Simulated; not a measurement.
# Co6Gd2B4, PBE: a self-consistent calculation at fixed positions

Program: an electronic-structure code (development build), plane waves with its own PAW datasets. The cell is strained, with displaced atoms. It was generated, and needn't be a real material.

## Input

Lengths are in Å, energies in eV and positions fractional. Keys for the starting density, mixing and convergence are left out.

```yaml
crystal:
  lattice:
    - [2.583118, 4.443461, 0.013643]
    - [-2.582944, 4.443361, 0.003574]
    - [0.012017, 0.011864, 6.13761]
  atoms:
    - { symbol: Co, position: [0.499842, 0.49527, 0.252054] }
    - { symbol: Co, position: [0.506622, 0.498274, 0.746195] }
    - { symbol: Co, position: [0.496987, 0.008334, 0.25432] }
    - { symbol: Co, position: [0.515971, 0.995111, 0.760046] }
    - { symbol: Co, position: [0.007833, 0.492151, 0.248029] }
    - { symbol: Co, position: [0.987799, 0.494262, 0.760002] }
    - { symbol: Gd, position: [0.995299, 0.994514, 0.997471] }
    - { symbol: Gd, position: [0.993746, 0.989798, 0.501612] }
    - { symbol: B, position: [0.336252, 0.331727, 0.997594] }
    - { symbol: B, position: [0.328442, 0.335284, 0.501933] }
    - { symbol: B, position: [0.666246, 0.671878, 0.004251] }
    - { symbol: B, position: [0.656513, 0.672399, 0.500597] }
kpoints:
  mp_grid: { grid: [4, 4, 3], shift: [0.5, 0.5, 0.0] }
magnetization:
  spin_polarized: false
scf:
  occupations: { method: fermi_dirac }
  lower_state_search: "off"
hamiltonian:
  pseudopotentials: { kind: paw }
  xc: pbe
basis:
  ecutwfc: 420
```

## Result

- Free energy: -50036.0120 eV per cell, -4169.6677 eV per atom (its zero depends on the PAW datasets)
- Energy extrapolated to zero smearing: -50035.1406 eV per cell
- Valence electrons: 150
- k-points at the start of the run: 24
- Spin: not polarised

Electrons near each atom are the smooth valence density's integral over a sphere (radii in Å: Co 1.39, Gd 1.40, B 1.15). The spheres may overlap, only waves up to 11 Å⁻¹ are summed, and the values aren't ionic charges.

| Atom | Electrons |
|---|---|
| Co 1 | 17.13 |
| Co 2 | 17.14 |
| Co 3 | 17.13 |
| Co 4 | 17.15 |
| Co 5 | 17.10 |
| Co 6 | 17.11 |
| Gd 7 | 15.98 |
| Gd 8 | 15.97 |
| B 9 | 2.86 |
| B 10 | 2.83 |
| B 11 | 2.87 |
| B 12 | 2.83 |

Long-wave Fourier components of the smooth valence density, as its integral over the cell times exp(-iG·r), in electrons:

| h k l | d, Å | Re | Im |
|---|---|---|---|
| 0 0 1 | 6.138 | 1.17 | 0.35 |
| 1 0 0 | 4.466 | -6.28 | 3.07 |
| 0 1 0 | 4.466 | -6.10 | -0.74 |
| 1 1 0 | 4.443 | -6.20 | 2.15 |
| 1 0 1 | 3.620 | -2.83 | 0.49 |
| 0 1 -1 | 3.614 | 1.54 | -0.69 |
| 0 1 1 | 3.609 | -1.51 | -0.05 |
| 1 1 1 | 3.606 | -0.25 | 0.03 |
| 1 0 -1 | 3.602 | 4.96 | -0.25 |
| 1 1 -1 | 3.593 | -3.83 | -0.92 |
| 0 0 2 | 3.069 | -49.1 | 3.37 |
| 1 -1 0 | 2.583 | -0.89 | 0.32 |
| 2 1 0 | 2.570 | -1.16 | -1.03 |
| 1 2 0 | 2.570 | -1.35 | 5.57 |

This state isn't known to be the ground state.
